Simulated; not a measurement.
# F8P2, a composed functional: a self-consistent calculation at fixed positions

Program: an electronic-structure code (development build), plane waves with its own PAW datasets. The cell is a known structure type with other elements put in, at an estimated volume. It was generated, and needn't be a real material.

## Input

Lengths are in Å, energies in eV and positions fractional. Keys for the starting density, mixing and convergence are left out.

```yaml
crystal:
  lattice:
    - [0.0, 4.651278, 0.0]
    - [4.540918, -2.325639, 0.0]
    - [0.120481, 2.325639, -7.8507]
  atoms:
    - { symbol: F, position: [0.107, 0.816, 0.606] }
    - { symbol: F, position: [0.897, 0.684, 0.894] }
    - { symbol: F, position: [0.893, 0.184, 0.394] }
    - { symbol: F, position: [0.103, 0.316, 0.106] }
    - { symbol: P, position: [0.178, 0.25, 0.25] }
    - { symbol: P, position: [0.822, 0.75, 0.75] }
    - { symbol: F, position: [0.461, 0.498, 0.286] }
    - { symbol: F, position: [0.249, 0.002, 0.214] }
    - { symbol: F, position: [0.539, 0.502, 0.714] }
    - { symbol: F, position: [0.751, 0.998, 0.786] }
kpoints:
  mp_grid: { grid: [5, 4, 3], shift: [0.0, 0.5, 0.5] }
magnetization:
  spin_polarized: false
scf:
  occupations: { method: fermi_dirac, width: 0.0298 }
  lower_state_search: "off"
hamiltonian:
  pseudopotentials: { kind: paw }
  xc:
    exchange: { pbe: { weight: 1.0, kappa: 0.947, mu: 0.1379 } }
    correlation: lda
basis:
  ecutwfc: 420
```

## Result

- Free energy: -7985.2237 eV per cell, -798.5224 eV per atom (its zero depends on the PAW datasets)
- Energy extrapolated to zero smearing: -7985.2214 eV per cell
- Valence electrons: 66
- k-points at the start of the run: 30
- Spin: not polarised

Electrons near each atom are the smooth valence density's integral over a sphere (radii in Å: F 0.96, P 1.39). The spheres may overlap, only waves up to 11 Å⁻¹ are summed, and the values aren't ionic charges.

| Atom | Electrons |
|---|---|
| F 1 | 6.93 |
| F 2 | 6.93 |
| F 3 | 6.93 |
| F 4 | 6.93 |
| P 5 | 13.37 |
| P 6 | 13.37 |
| F 7 | 6.93 |
| F 8 | 6.93 |
| F 9 | 6.93 |
| F 10 | 6.93 |

Long-wave Fourier components of the smooth valence density, as its integral over the cell times exp(-iG·r), in electrons:

| h k l | d, Å | Re | Im |
|---|---|---|---|
| 1 0 1 | 4.010 | -15.9 | 0.00 |
| 1 -1 0 | 4.010 | 15.9 | 0.00 |
| 1 0 0 | 3.996 | 9.48 | 0.00 |
| 1 -1 1 | 3.996 | 9.48 | 0.00 |
| 0 1 1 | 3.957 | -20.8 | 0.00 |
| 0 0 2 | 3.925 | -20.5 | 0.00 |
| 0 1 -1 | 3.905 | 16.2 | 0.00 |
| 1 0 2 | 3.258 | -4.69 | 0.00 |
| 1 -1 -1 | 3.258 | -4.69 | 0.00 |
| 1 0 -1 | 3.236 | 19.0 | 0.00 |
| 1 -1 2 | 3.236 | -19.0 | 0.00 |
| 1 0 3 | 2.510 | 5.30 | 0.00 |
| 1 -1 -2 | 2.510 | -5.30 | 0.00 |
| 1 1 1 | 2.510 | -29.1 | 0.00 |

This state isn't known to be the ground state.
